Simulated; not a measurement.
# EuPr2NiO5, PBEsol: a self-consistent calculation at fixed positions

Program: an electronic-structure code (development build), plane waves with its own PAW datasets. The cell is a known structure type with other elements put in, then strained and with its atoms displaced. It was generated, and needn't be a real material.

## Input

Lengths are in Å, energies in eV and positions fractional. Keys for the starting density, mixing and convergence are left out.

```yaml
crystal:
  lattice:
    - [-0.057401, 5.79889, 0.130371]
    - [3.829381, -0.037188, -0.018839]
    - [1.914599, 2.752588, -5.728261]
  atoms:
    - { symbol: Eu, position: [0.005516, 0.978841, 0.012081] }
    - { symbol: Pr, position: [0.704816, 0.222953, 0.58488] }
    - { symbol: Pr, position: [0.306391, 0.772023, 0.40498] }
    - { symbol: Ni, position: [0.523892, 0.504321, 0.007294] }
    - { symbol: O, position: [0.122563, 0.353397, 0.288748] }
    - { symbol: O, position: [0.606539, 0.346025, 0.282175] }
    - { symbol: O, position: [0.873506, 0.651324, 0.692424] }
    - { symbol: O, position: [0.400527, 0.654781, 0.699422] }
    - { symbol: O, position: [0.504008, 0.001163, 0.004258] }
kpoints:
  mp_grid: { grid: [4, 5, 3], shift: [0.0, 0.5, 0.0] }
magnetization:
  spin_polarized: false
scf:
  occupations: { method: fermi_dirac }
  lower_state_search: "off"
hamiltonian:
  pseudopotentials: { kind: paw }
  xc: pbesol
basis:
  ecutwfc: 420
```

## Result

- Free energy: -30959.2653 eV per cell, -3439.9184 eV per atom (its zero depends on the PAW datasets)
- Energy extrapolated to zero smearing: -30958.4811 eV per cell
- Valence electrons: 91
- k-points at the start of the run: 31
- Spin: not polarised

Electrons near each atom are the smooth valence density's integral over a sphere (radii in Å: Eu 1.40, Pr 1.40, Ni 1.38, O 0.95). The spheres may overlap, only waves up to 11 Å⁻¹ are summed, and the values aren't ionic charges.

| Atom | Electrons |
|---|---|
| Eu 1 | 14.63 |
| Pr 2 | 10.60 |
| Pr 3 | 10.64 |
| Ni 4 | 18.06 |
| O 5 | 5.60 |
| O 6 | 5.65 |
| O 7 | 5.61 |
| O 8 | 5.61 |
| O 9 | 5.70 |

Long-wave Fourier components of the smooth valence density, as its integral over the cell times exp(-iG·r), in electrons:

| h k l | d, Å | Re | Im |
|---|---|---|---|
| 0 0 1 | 5.779 | 12.9 | -2.89 |
| 1 0 0 | 5.274 | -14.9 | 2.59 |
| 1 0 1 | 5.090 | -13.6 | 1.54 |
| 0 1 1 | 3.644 | -5.20 | 1.17 |
| 0 1 0 | 3.625 | -8.01 | 2.02 |
| 1 0 -1 | 3.276 | 2.21 | 1.33 |
| 1 -1 0 | 3.223 | 8.02 | -2.67 |
| 1 1 1 | 3.166 | 8.89 | -2.63 |
| 1 0 2 | 3.144 | 2.43 | 2.21 |
| 2 0 1 | 2.897 | 19.6 | -7.46 |
| 0 0 2 | 2.890 | 16.7 | -4.32 |
| 1 -1 -1 | 2.855 | 25.8 | -2.94 |
| 1 1 0 | 2.797 | 26.4 | -1.64 |
| 1 -1 1 | 2.777 | 26.2 | -4.01 |

This state isn't known to be the ground state.
